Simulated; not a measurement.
# Os4S8, a composed functional: a self-consistent calculation at fixed positions

Program: an electronic-structure code (development build), plane waves with its own PAW datasets. The cell matches entry 1538838 of the Crystallography Open Database, at 0.988 times its volume per atom.

## Input

Lengths are in Å, energies in eV and positions fractional. Keys for the starting density, mixing and convergence are left out.

```yaml
crystal:
  lattice:
    - [5.59610391, 0.0, 0.0]
    - [0.0, 5.59610391, 0.0]
    - [0.0, 0.0, 5.59610391]
  atoms:
    - { symbol: Os, position: [0.0, 0.0, 0.0] }
    - { symbol: Os, position: [0.5, 0.0, 0.5] }
    - { symbol: Os, position: [0.5, 0.5, 0.0] }
    - { symbol: Os, position: [0.0, 0.5, 0.5] }
    - { symbol: S, position: [0.375, 0.375, 0.375] }
    - { symbol: S, position: [0.125, 0.625, 0.875] }
    - { symbol: S, position: [0.875, 0.125, 0.625] }
    - { symbol: S, position: [0.625, 0.875, 0.125] }
    - { symbol: S, position: [0.625, 0.625, 0.625] }
    - { symbol: S, position: [0.875, 0.375, 0.125] }
    - { symbol: S, position: [0.125, 0.875, 0.375] }
    - { symbol: S, position: [0.375, 0.125, 0.875] }
kpoints:
  mp_grid: { grid: [3, 3, 3], shift: [0.5, 0.5, 0.5] }
magnetization:
  spin_polarized: false
scf:
  occupations: { method: fermi_dirac }
  lower_state_search: "off"
hamiltonian:
  pseudopotentials: { kind: paw }
  xc: { exchange: r2scan, correlation: pbesol }
basis:
  ecutwfc: 500
```

## Result

- Free energy: -52916.5941 eV per cell, -4409.7162 eV per atom (its zero depends on the PAW datasets)
- Energy extrapolated to zero smearing: -52916.5826 eV per cell
- Valence electrons: 112
- k-points at the start of the run: 4
- Spin: not polarised

Electrons near each atom are the smooth valence density's integral over a sphere (radii in Å: Os 1.40, S 1.32). The spheres may overlap, only waves up to 11 Å⁻¹ are summed, and the values aren't ionic charges.

| Atom | Electrons |
|---|---|
| Os 1 | 15.40 |
| Os 2 | 15.40 |
| Os 3 | 15.40 |
| Os 4 | 15.40 |
| S 5 | 5.75 |
| S 6 | 5.75 |
| S 7 | 5.75 |
| S 8 | 5.75 |
| S 9 | 5.75 |
| S 10 | 5.75 |
| S 11 | 5.75 |
| S 12 | 5.75 |

Long-wave Fourier components of the smooth valence density, as its integral over the cell times exp(-iG·r), in electrons:

| h k l | d, Å | Re | Im |
|---|---|---|---|
| 1 1 1 | 3.231 | 31.1 | 0.00 |
| 1 1 -1 | 3.231 | 31.1 | 0.00 |
| 1 -1 1 | 3.231 | 31.1 | 0.00 |
| 1 -1 -1 | 3.231 | 31.1 | 0.00 |
| 0 0 2 | 2.798 | 33.9 | 0.00 |
| 0 2 0 | 2.798 | 33.9 | 0.00 |
| 2 0 0 | 2.798 | 33.9 | 0.00 |
| 0 2 1 | 2.503 | 9.89 | 0.00 |
| 0 2 -1 | 2.503 | -9.89 | 0.00 |
| 1 0 2 | 2.503 | 9.89 | 0.00 |
| 1 0 -2 | 2.503 | -9.89 | 0.00 |
| 2 1 0 | 2.503 | 9.89 | 0.00 |
| 2 -1 0 | 2.503 | -9.89 | 0.00 |
| 1 1 2 | 2.285 | -5.56 | 0.00 |

This state isn't known to be the ground state.
